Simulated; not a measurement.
# Cs2La2Ti2O8, PBE: a self-consistent calculation at fixed positions

Program: an electronic-structure code (development build), plane waves with its own PAW datasets. The cell is a known structure type with other elements put in, then strained and with its atoms displaced. It was generated, and needn't be a real material.

## Input

Lengths are in Å, energies in eV and positions fractional. Keys for the starting density, mixing and convergence are left out.

```yaml
crystal:
  lattice:
    - [4.096487, -0.001416, -0.010513]
    - [-0.001416, 4.00596, -0.033512]
    - [-0.036861, -0.117501, 14.168401]
  atoms:
    - { symbol: Cs, position: [0.237603, 0.220834, 0.599202] }
    - { symbol: Cs, position: [0.755135, 0.767017, 0.410558] }
    - { symbol: La, position: [0.250826, 0.246257, 0.89436] }
    - { symbol: La, position: [0.757787, 0.765137, 0.108016] }
    - { symbol: Ti, position: [0.736332, 0.746474, 0.744572] }
    - { symbol: Ti, position: [0.249855, 0.219214, 0.258367] }
    - { symbol: O, position: [0.710621, 0.254131, 0.775296] }
    - { symbol: O, position: [0.242409, 0.752542, 0.777338] }
    - { symbol: O, position: [0.259743, 0.760894, 0.228972] }
    - { symbol: O, position: [0.774749, 0.254933, 0.226575] }
    - { symbol: O, position: [0.222893, 0.22428, 0.388328] }
    - { symbol: O, position: [0.740566, 0.79129, 0.608773] }
    - { symbol: O, position: [0.209175, 0.246495, 0.058306] }
    - { symbol: O, position: [0.759885, 0.745832, 0.931744] }
kpoints:
  mp_grid: { grid: [5, 5, 2], shift: [0.0, 0.0, 0.5] }
magnetization:
  spin_polarized: false
scf:
  occupations: { method: cold, width: 0.0278 }
  lower_state_search: "off"
hamiltonian:
  pseudopotentials: { kind: paw }
  xc: pbe
basis:
  ecutwfc: 420
```

## Result

- Free energy: -33399.4130 eV per cell, -2385.6724 eV per atom (its zero depends on the PAW datasets)
- Energy extrapolated to zero smearing: -33399.4130 eV per cell
- Valence electrons: 112
- k-points at the start of the run: 25
- Spin: not polarised

Electrons near each atom are the smooth valence density's integral over a sphere (radii in Å: Cs 1.40, La 1.40, Ti 1.40, O 0.95). The spheres may overlap, only waves up to 11 Å⁻¹ are summed, and the values aren't ionic charges.

| Atom | Electrons |
|---|---|
| Cs 1 | 6.78 |
| Cs 2 | 6.77 |
| La 3 | 8.14 |
| La 4 | 8.08 |
| Ti 5 | 11.22 |
| Ti 6 | 11.58 |
| O 7 | 5.66 |
| O 8 | 5.65 |
| O 9 | 5.68 |
| O 10 | 5.65 |
| O 11 | 5.63 |
| O 12 | 5.61 |
| O 13 | 5.56 |
| O 14 | 5.53 |

Long-wave Fourier components of the smooth valence density, as its integral over the cell times exp(-iG·r), in electrons:

| h k l | d, Å | Re | Im |
|---|---|---|---|
| 0 0 1 | 14.167 | 6.59 | 0.56 |
| 0 0 2 | 7.083 | -23.5 | 1.15 |
| 0 0 3 | 4.722 | -1.35 | 0.83 |
| 1 0 0 | 4.096 | 1.81 | -0.02 |
| 0 1 0 | 4.005 | 5.86 | 0.03 |
| 1 0 -1 | 3.941 | 15.9 | 3.24 |
| 1 0 1 | 3.930 | -14.2 | -3.62 |
| 0 1 -1 | 3.871 | 12.8 | 1.66 |
| 0 1 1 | 3.838 | -17.3 | -2.16 |
| 1 0 -2 | 3.554 | -4.38 | 0.73 |
| 0 0 4 | 3.542 | 7.50 | -0.80 |
| 1 0 2 | 3.538 | 9.57 | 0.01 |
| 0 1 -2 | 3.512 | -6.73 | 1.06 |
| 0 1 2 | 3.462 | 5.49 | -1.30 |

This state isn't known to be the ground state.
